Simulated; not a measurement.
# Sn3, PBE: a self-consistent calculation at fixed positions

Program: an electronic-structure code (development build), plane waves with its own PAW datasets. The cell is a crystal's, with a point defect. It was generated, and needn't be a real material.

## Input

Lengths are in Å, energies in eV and positions fractional. Keys for the starting density, mixing and convergence are left out.

```yaml
crystal:
  lattice:
    - [4.673516, 0.048342, -0.002557]
    - [0.048342, 4.775295, 0.006045]
    - [-0.002557, 0.006045, 4.723245]
  atoms:
    - { symbol: Sn, position: [0.985777, 0.476086, 0.584791] }
    - { symbol: Sn, position: [0.45414, 0.987468, 0.448588] }
    - { symbol: Sn, position: [0.558023, 0.536895, 0.070649] }
kpoints:
  mp_grid: { grid: [4, 4, 4], shift: [0.0, 0.0, 0.5] }
magnetization:
  spin_polarized: false
scf:
  occupations: { method: fermi_dirac }
  lower_state_search: "off"
hamiltonian:
  pseudopotentials: { kind: paw }
  xc: pbe
basis:
  ecutwfc: 420
```

## Result

- Free energy: -18072.0666 eV per cell, -6024.0222 eV per atom (its zero depends on the PAW datasets)
- Energy extrapolated to zero smearing: -18072.0390 eV per cell
- Valence electrons: 42
- k-points at the start of the run: 32
- Spin: not polarised

Electrons near each atom are the smooth valence density's integral over a sphere (radii in Å: Sn 1.40). The spheres may overlap, only waves up to 11 Å⁻¹ are summed, and the values aren't ionic charges.

| Atom | Electrons |
|---|---|
| Sn 1 | 12.07 |
| Sn 2 | 12.11 |
| Sn 3 | 12.14 |

Long-wave Fourier components of the smooth valence density, as its integral over the cell times exp(-iG·r), in electrons:

| h k l | d, Å | Re | Im |
|---|---|---|---|
| 0 1 0 | 4.774 | -10.5 | 1.72 |
| 0 0 1 | 4.723 | -9.82 | -2.60 |
| 1 0 0 | 4.673 | -9.72 | 1.74 |
| 1 1 0 | 3.374 | -9.58 | -10.3 |
| 0 1 1 | 3.362 | -6.84 | -1.21 |
| 0 1 -1 | 3.353 | -10.4 | 5.85 |
| 1 0 -1 | 3.324 | -7.12 | -6.14 |
| 1 0 1 | 3.320 | -6.79 | 15.2 |
| 1 -1 0 | 3.306 | -8.63 | -2.45 |
| 1 1 1 | 2.747 | 16.7 | -3.86 |
| 1 1 -1 | 2.744 | 20.2 | 4.41 |
| 1 -1 -1 | 2.712 | 20.9 | 4.76 |
| 1 -1 1 | 2.705 | 18.7 | -4.39 |
| 0 2 0 | 2.387 | 18.4 | 0.04 |

This state isn't known to be the ground state.
